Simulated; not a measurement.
# SnRb2As2S6, r2SCAN: a self-consistent calculation at fixed positions

Program: an electronic-structure code (development build), plane waves with its own PAW datasets. The cell is a known structure type with other elements put in, at an estimated volume. It was generated, and needn't be a real material.

## Input

Lengths are in Å, energies in eV and positions fractional. Keys for the starting density, mixing and convergence are left out.

```yaml
crystal:
  lattice:
    - [6.893191, 0.0, 0.0]
    - [-3.446595, 5.969679, 0.0]
    - [0.0, 0.0, 7.392637]
  atoms:
    - { symbol: Sn, position: [0.0, 0.0, 0.0] }
    - { symbol: Rb, position: [0.33333, 0.66667, 0.3823] }
    - { symbol: Rb, position: [0.66667, 0.33333, 0.6177] }
    - { symbol: As, position: [0.33333, 0.66667, 0.9266] }
    - { symbol: As, position: [0.66667, 0.33333, 0.0734] }
    - { symbol: S, position: [0.2051, 0.3346, 0.7684] }
    - { symbol: S, position: [0.6654, 0.8705, 0.7684] }
    - { symbol: S, position: [0.1295, 0.7949, 0.7684] }
    - { symbol: S, position: [0.7949, 0.6654, 0.2316] }
    - { symbol: S, position: [0.3346, 0.1295, 0.2316] }
    - { symbol: S, position: [0.8705, 0.2051, 0.2316] }
kpoints:
  mp_grid: { grid: [3, 3, 3], shift: [0.0, 0.0, 0.0] }
magnetization:
  spin_polarized: false
scf:
  occupations: { method: fermi_dirac, width: 0.0279 }
  lower_state_search: "off"
hamiltonian:
  pseudopotentials: { kind: paw }
  xc: r2scan
basis:
  ecutwfc: 500
```

## Result

- Free energy: -27766.5010 eV per cell, -2524.2274 eV per atom (its zero depends on the PAW datasets)
- Energy extrapolated to zero smearing: -27766.5010 eV per cell
- Valence electrons: 98
- k-points at the start of the run: 8
- Spin: not polarised

Electrons near each atom are the smooth valence density's integral over a sphere (radii in Å: Sn 1.40, Rb 1.40, As 1.40, S 1.32). The spheres may overlap, only waves up to 11 Å⁻¹ are summed, and the values aren't ionic charges.

| Atom | Electrons |
|---|---|
| Sn 1 | 12.05 |
| Rb 2 | 7.46 |
| Rb 3 | 7.46 |
| As 4 | 14.03 |
| As 5 | 14.03 |
| S 6 | 5.28 |
| S 7 | 5.28 |
| S 8 | 5.28 |
| S 9 | 5.28 |
| S 10 | 5.28 |
| S 11 | 5.28 |

Long-wave Fourier components of the smooth valence density, as its integral over the cell times exp(-iG·r), in electrons:

| h k l | d, Å | Re | Im |
|---|---|---|---|
| 0 0 1 | 7.393 | 29.4 | 0.00 |
| 1 0 0 | 5.970 | -4.05 | 0.00 |
| 1 -1 0 | 5.970 | -4.05 | 0.00 |
| 0 1 0 | 5.970 | -4.05 | 0.00 |
| 0 1 1 | 4.644 | -4.51 | 0.00 |
| 0 1 -1 | 4.644 | 13.8 | 0.00 |
| 1 0 1 | 4.644 | 13.8 | 0.00 |
| 1 0 -1 | 4.644 | -4.51 | 0.00 |
| 1 -1 1 | 4.644 | -4.51 | 0.00 |
| 1 -1 -1 | 4.644 | 13.8 | 0.00 |
| 0 0 2 | 3.696 | 3.23 | 0.00 |
| 2 -1 0 | 3.447 | 33.2 | 0.00 |
| 1 1 0 | 3.447 | 33.2 | 0.00 |
| 1 -2 0 | 3.447 | 33.2 | 0.00 |

This state isn't known to be the ground state.
